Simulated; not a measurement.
# Cu2Ga2Se4, a composed functional: a self-consistent calculation at fixed positions

Program: an electronic-structure code (development build), plane waves with its own PAW datasets. The cell is a known structure type with other elements put in, at an estimated volume. It was generated, and needn't be a real material.

## Input

Lengths are in Å, energies in eV and positions fractional. Keys for the starting density, mixing and convergence are left out.

```yaml
crystal:
  lattice:
    - [0.0, 5.797224, 0.0]
    - [5.797224, 0.0, 0.0]
    - [2.898612, 2.898612, -5.279909]
  atoms:
    - { symbol: Cu, position: [0.0, 0.0, 0.0] }
    - { symbol: Cu, position: [0.75, 0.25, 0.5] }
    - { symbol: Ga, position: [0.5, 0.5, 0.0] }
    - { symbol: Ga, position: [0.25, 0.75, 0.5] }
    - { symbol: Se, position: [0.375, 0.395, 0.75] }
    - { symbol: Se, position: [0.605, 0.125, 0.25] }
    - { symbol: Se, position: [0.875, 0.855, 0.75] }
    - { symbol: Se, position: [0.145, 0.625, 0.25] }
kpoints:
  mp_grid: { grid: [2, 2, 2], shift: [0, 0, 0] }
magnetization:
  spin_polarized: false
scf:
  occupations: { method: gaussian, width: 0.0713 }
hamiltonian:
  pseudopotentials: { kind: paw }
  xc: { exchange: pbe, correlation: pbe, exx: { coeff: 0.221 } }
basis:
  ecutwfc: 420
```

## Result

The hybrid ran on the mesh above. Its free energy and density were then corrected to a 4×4×4 mesh, by adding the change that a PBE run showed between the two meshes.

- Free energy: -42701.3731 eV per cell, -5337.6716 eV per atom (its zero depends on the PAW datasets)
- Valence electrons: 128
- k-points at the start of the run: 4
- Spin: not polarised

Electrons near each atom are the smooth valence density's integral over a sphere (radii in Å: Cu 1.40, Ga 1.40, Se 1.40). The spheres may overlap, only waves up to 11 Å⁻¹ are summed, and the values aren't ionic charges.

| Atom | Electrons |
|---|---|
| Cu 1 | 18.41 |
| Cu 2 | 18.41 |
| Ga 3 | 12.21 |
| Ga 4 | 12.21 |
| Se 5 | 15.18 |
| Se 6 | 15.18 |
| Se 7 | 15.18 |
| Se 8 | 15.18 |

Long-wave Fourier components of the smooth valence density, as its integral over the cell times exp(-iG·r), in electrons:

| h k l | d, Å | Re | Im |
|---|---|---|---|
| 0 1 0 | 5.082 | 3.64 | -3.64 |
| 0 1 1 | 5.082 | 3.64 | 3.64 |
| 1 0 0 | 5.082 | 3.64 | 3.64 |
| 1 0 1 | 5.082 | 3.64 | -3.64 |
| 1 1 0 | 3.238 | 49.0 | 45.3 |
| 1 1 2 | 3.238 | 49.0 | -45.3 |
| 1 -1 1 | 3.238 | 49.0 | 45.3 |
| 1 -1 -1 | 3.238 | 49.0 | -45.3 |
| 0 1 2 | 3.009 | 7.61 | -7.61 |
| 0 1 -1 | 3.009 | 7.61 | 7.61 |
| 1 0 2 | 3.009 | 7.61 | 7.61 |
| 1 0 -1 | 3.009 | 7.61 | -7.61 |
| 0 2 1 | 2.899 | 4.63 | 0.00 |
| 2 0 1 | 2.899 | 4.63 | 0.00 |

This state isn't known to be the ground state.
